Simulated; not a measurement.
# MnF3K, HSE06: a self-consistent calculation at fixed positions

Program: an electronic-structure code (development build), plane waves with its own PAW datasets. The cell matches entry 2102562 of the Crystallography Open Database, at 1.034 times its volume per atom.

## Input

Lengths are in Å, energies in eV and positions fractional. Keys for the starting density, mixing and convergence are left out.

```yaml
crystal:
  lattice:
    - [4.236243, 0.0, 0.0]
    - [0.0, 4.236243, 0.0]
    - [0.0, 0.0, 4.236243]
  atoms:
    - { symbol: Mn, position: [0.5, 0.5, 0.5], spin: 4.5 }
    - { symbol: F, position: [0.0, 0.5, 0.5] }
    - { symbol: F, position: [0.5, 0.0, 0.5] }
    - { symbol: F, position: [0.5, 0.5, 0.0] }
    - { symbol: K, position: [0.0, 0.0, 0.0] }
kpoints:
  mp_grid: { grid: [3, 3, 3], shift: [0, 0, 0] }
magnetization:
  spin_polarized: true
scf:
  occupations: { method: fermi_dirac, width: 0.0814 }
hamiltonian:
  pseudopotentials: { kind: paw }
  xc: hse06
basis:
  ecutwfc: 420
```

## Result

The hybrid ran on the mesh above. Its free energy and density were then corrected to a 4×4×4 mesh, by adding the change that a PBE run showed between the two meshes.

- Free energy: -7867.1399 eV per cell, -1573.4280 eV per atom (its zero depends on the PAW datasets)
- Valence electrons: 45
- k-points at the start of the run: 4
- Spin: collinear
- Total spin moment of the cell: about 5.0 μB

Electrons near each atom are the smooth valence density's integral over a sphere (radii in Å: Mn 1.40, F 0.96, K 1.40). The spheres may overlap, only waves up to 11 Å⁻¹ are summed, and the values aren't ionic charges. The spin moments are the program's own, from other spheres that don't overlap.

| Atom | Electrons | Spin moment, μB |
|---|---|---|
| Mn 1 | 14.09 | 4.28 |
| F 2 | 6.75 | 0.06 |
| F 3 | 6.75 | 0.06 |
| F 4 | 6.75 | 0.06 |
| K 5 | 7.80 | 0.00 |

Long-wave Fourier components of the smooth valence density, as its integral over the cell times exp(-iG·r), in electrons:

| h k l | d, Å | Re | Im |
|---|---|---|---|
| 0 0 1 | 4.236 | -11.9 | 0.00 |
| 0 1 0 | 4.236 | -11.9 | 0.00 |
| 1 0 0 | 4.236 | -11.9 | 0.00 |
| 0 1 1 | 2.995 | 9.80 | 0.00 |
| 0 1 -1 | 2.995 | 9.80 | 0.00 |
| 1 0 1 | 2.995 | 9.80 | 0.00 |
| 1 0 -1 | 2.995 | 9.80 | 0.00 |
| 1 1 0 | 2.995 | 9.80 | 0.00 |
| 1 -1 0 | 2.995 | 9.80 | 0.00 |
| 1 1 1 | 2.446 | 9.54 | 0.00 |
| 1 1 -1 | 2.446 | 9.54 | 0.00 |
| 1 -1 1 | 2.446 | 9.54 | 0.00 |
| 1 -1 -1 | 2.446 | 9.54 | 0.00 |
| 0 0 2 | 2.118 | 24.2 | 0.00 |

This state isn't known to be the ground state.
